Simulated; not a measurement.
# NAlRh3, r2SCAN: a self-consistent calculation at fixed positions

Program: an electronic-structure code (development build), plane waves with its own PAW datasets. The cell is a known structure type with other elements put in, at an estimated volume. It was generated, and needn't be a real material.

## Input

Lengths are in Å, energies in eV and positions fractional. Keys for the starting density, mixing and convergence are left out.

```yaml
crystal:
  lattice:
    - [3.961245, 0.0, 0.0]
    - [0.0, 3.961245, 0.0]
    - [0.0, 0.0, 3.961245]
  atoms:
    - { symbol: "N", position: [0.5, 0.5, 0.5] }
    - { symbol: Al, position: [0.0, 0.0, 0.0] }
    - { symbol: Rh, position: [0.0, 0.5, 0.5] }
    - { symbol: Rh, position: [0.5, 0.0, 0.5] }
    - { symbol: Rh, position: [0.5, 0.5, 0.0] }
kpoints:
  mp_grid: { grid: [5, 5, 5], shift: [0.0, 0.0, 0.0] }
magnetization:
  spin_polarized: false
scf:
  occupations: { method: fermi_dirac, width: 0.0396 }
  lower_state_search: "off"
hamiltonian:
  pseudopotentials: { kind: paw }
  xc: r2scan
basis:
  ecutwfc: 500
```

## Result

- Free energy: -20171.7976 eV per cell, -4034.3595 eV per atom (its zero depends on the PAW datasets)
- Energy extrapolated to zero smearing: -20171.7827 eV per cell
- Valence electrons: 59
- k-points at the start of the run: 10
- Spin: not polarised

Electrons near each atom are the smooth valence density's integral over a sphere (radii in Å: N 1.02, Al 1.40, Rh 1.40). The spheres may overlap, only waves up to 11 Å⁻¹ are summed, and the values aren't ionic charges.

| Atom | Electrons |
|---|---|
| N 1 | 5.33 |
| Al 2 | 2.08 |
| Rh 3 | 16.75 |
| Rh 4 | 16.75 |
| Rh 5 | 16.75 |

Long-wave Fourier components of the smooth valence density, as its integral over the cell times exp(-iG·r), in electrons:

| h k l | d, Å | Re | Im |
|---|---|---|---|
| 0 0 1 | 3.961 | -15.6 | 0.00 |
| 0 1 0 | 3.961 | -15.6 | 0.00 |
| 1 0 0 | 3.961 | -15.6 | 0.00 |
| 0 1 1 | 2.801 | -6.80 | 0.00 |
| 0 1 -1 | 2.801 | -6.80 | 0.00 |
| 1 0 1 | 2.801 | -6.80 | 0.00 |
| 1 0 -1 | 2.801 | -6.80 | 0.00 |
| 1 1 0 | 2.801 | -6.80 | 0.00 |
| 1 -1 0 | 2.801 | -6.80 | 0.00 |
| 1 1 1 | 2.287 | 21.6 | 0.00 |
| 1 1 -1 | 2.287 | 21.6 | 0.00 |
| 1 -1 1 | 2.287 | 21.6 | 0.00 |
| 1 -1 -1 | 2.287 | 21.6 | 0.00 |
| 0 0 2 | 1.981 | 21.7 | 0.00 |

This state isn't known to be the ground state.
